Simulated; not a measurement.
# Th2Mg4, a composed functional: a self-consistent calculation at fixed positions

Program: an electronic-structure code (development build), plane waves with its own PAW datasets. The cell is strained, with displaced atoms. It was generated, and needn't be a real material.

## Input

Lengths are in Å, energies in eV and positions fractional. Keys for the starting density, mixing and convergence are left out.

```yaml
crystal:
  lattice:
    - [-0.009132, 4.270934, 4.249591]
    - [4.380861, -0.067307, 4.307766]
    - [4.359224, 4.307471, -0.045669]
  atoms:
    - { symbol: Th, position: [0.027031, 0.025011, 0.014909] }
    - { symbol: Th, position: [0.160483, 0.266745, 0.267499] }
    - { symbol: Mg, position: [0.643247, 0.662132, 0.625623] }
    - { symbol: Mg, position: [0.137065, 0.652481, 0.609687] }
    - { symbol: Mg, position: [0.609448, 0.607687, 0.09519] }
    - { symbol: Mg, position: [0.653413, 0.115153, 0.657223] }
kpoints:
  mp_grid: { grid: [4, 4, 4], shift: [0.5, 0.5, 0.5] }
magnetization:
  spin_polarized: false
scf:
  occupations: { method: methfessel_paxton, width: 0.0161 }
  lower_state_search: "off"
hamiltonian:
  pseudopotentials: { kind: paw }
  xc: { exchange: { rpbe: 0.5, slater: 0.5 }, correlation: pbe }
basis:
  ecutwfc: 420
```

## Result

- Free energy: -33648.6894 eV per cell, -5608.1149 eV per atom (its zero depends on the PAW datasets)
- Energy extrapolated to zero smearing: -33648.6893 eV per cell
- Valence electrons: 64
- k-points at the start of the run: 32
- Spin: not polarised

Electrons near each atom are the smooth valence density's integral over a sphere (radii in Å: Th 1.40, Mg 1.40). The spheres may overlap, only waves up to 11 Å⁻¹ are summed, and the values aren't ionic charges.

| Atom | Electrons |
|---|---|
| Th 1 | 8.51 |
| Th 2 | 8.52 |
| Mg 3 | 8.96 |
| Mg 4 | 8.96 |
| Mg 5 | 9.01 |
| Mg 6 | 8.99 |

Long-wave Fourier components of the smooth valence density, as its integral over the cell times exp(-iG·r), in electrons:

| h k l | d, Å | Re | Im |
|---|---|---|---|
| 0 1 0 | 5.060 | -2.84 | 5.09 |
| 0 0 1 | 5.027 | -3.45 | 5.47 |
| 1 0 0 | 4.969 | 0.45 | 4.91 |
| 1 1 1 | 4.955 | -5.76 | -9.26 |
| 0 1 1 | 4.375 | -3.88 | -0.45 |
| 1 0 1 | 4.322 | -6.09 | -4.44 |
| 1 1 0 | 4.301 | 2.24 | -4.81 |
| 0 1 -1 | 3.086 | 7.62 | -5.07 |
| 1 -1 0 | 3.085 | 7.12 | 4.17 |
| 1 2 1 | 3.071 | 7.08 | 5.79 |
| 1 1 2 | 3.064 | 7.69 | -6.38 |
| 1 0 -1 | 3.063 | 6.90 | 3.32 |
| 2 1 1 | 3.012 | 4.47 | 5.59 |
| 0 2 1 | 2.644 | 18.0 | 5.15 |

This state isn't known to be the ground state.
